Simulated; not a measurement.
# Pd2SmAl3, a composed functional: a self-consistent calculation at fixed positions

Program: an electronic-structure code (development build), plane waves with its own PAW datasets. The cell is disordered. It was generated, and needn't be a real material.

## Input

Lengths are in Å, energies in eV and positions fractional. Keys for the starting density, mixing and convergence are left out.

```yaml
crystal:
  lattice:
    - [5.652416, 0.52604, -1.491877]
    - [-0.46983, 4.099624, -1.155667]
    - [0.139144, 0.506134, 4.963073]
  atoms:
    - { symbol: Pd, position: [0.693567, 0.313802, 0.684356] }
    - { symbol: Pd, position: [0.272193, 0.247843, 0.636485] }
    - { symbol: Sm, position: [0.016786, 0.825867, 0.847128] }
    - { symbol: Al, position: [0.014892, 0.417977, 0.229981] }
    - { symbol: Al, position: [0.514498, 0.769196, 0.971144] }
    - { symbol: Al, position: [0.604978, 0.301757, 0.171277] }
kpoints:
  mp_grid: { grid: [3, 4, 4], shift: [0.0, 0.0, 0.0] }
magnetization:
  spin_polarized: false
scf:
  occupations: { method: fermi_dirac }
  lower_state_search: "off"
hamiltonian:
  pseudopotentials: { kind: paw }
  xc: { exchange: { rpw86: 0.86, slater: 0.14 }, correlation: lyp }
basis:
  ecutwfc: 420
```

## Result

- Free energy: -23841.7646 eV per cell, -3973.6274 eV per atom (its zero depends on the PAW datasets)
- Energy extrapolated to zero smearing: -23841.5095 eV per cell
- Valence electrons: 61
- k-points at the start of the run: 26
- Spin: not polarised

Electrons near each atom are the smooth valence density's integral over a sphere (radii in Å: Pd 1.40, Sm 1.40, Al 1.40). The spheres may overlap, only waves up to 11 Å⁻¹ are summed, and the values aren't ionic charges.

| Atom | Electrons |
|---|---|
| Pd 1 | 17.53 |
| Pd 2 | 17.40 |
| Sm 3 | 13.89 |
| Al 4 | 2.24 |
| Al 5 | 2.34 |
| Al 6 | 2.45 |

Long-wave Fourier components of the smooth valence density, as its integral over the cell times exp(-iG·r), in electrons:

| h k l | d, Å | Re | Im |
|---|---|---|---|
| 1 0 0 | 5.730 | 3.77 | -1.02 |
| 0 0 1 | 4.803 | -6.34 | 32.3 |
| 0 1 0 | 4.219 | -1.68 | -18.1 |
| 1 0 -1 | 4.137 | 8.06 | 1.18 |
| 0 1 -1 | 3.472 | -7.85 | 18.5 |
| 1 1 0 | 3.416 | 5.21 | 8.34 |
| 1 -1 0 | 3.379 | 5.78 | -19.1 |
| 1 0 1 | 3.348 | 7.24 | 5.36 |
| 1 1 -1 | 3.209 | 12.8 | -3.07 |
| 0 1 1 | 2.935 | 15.3 | 15.9 |
| 2 0 0 | 2.865 | -10.3 | -6.57 |
| 1 -1 1 | 2.776 | 11.7 | 3.66 |
| 1 -1 -1 | 2.752 | -16.3 | -3.63 |
| 2 0 -1 | 2.728 | 9.66 | 9.08 |

This state isn't known to be the ground state.
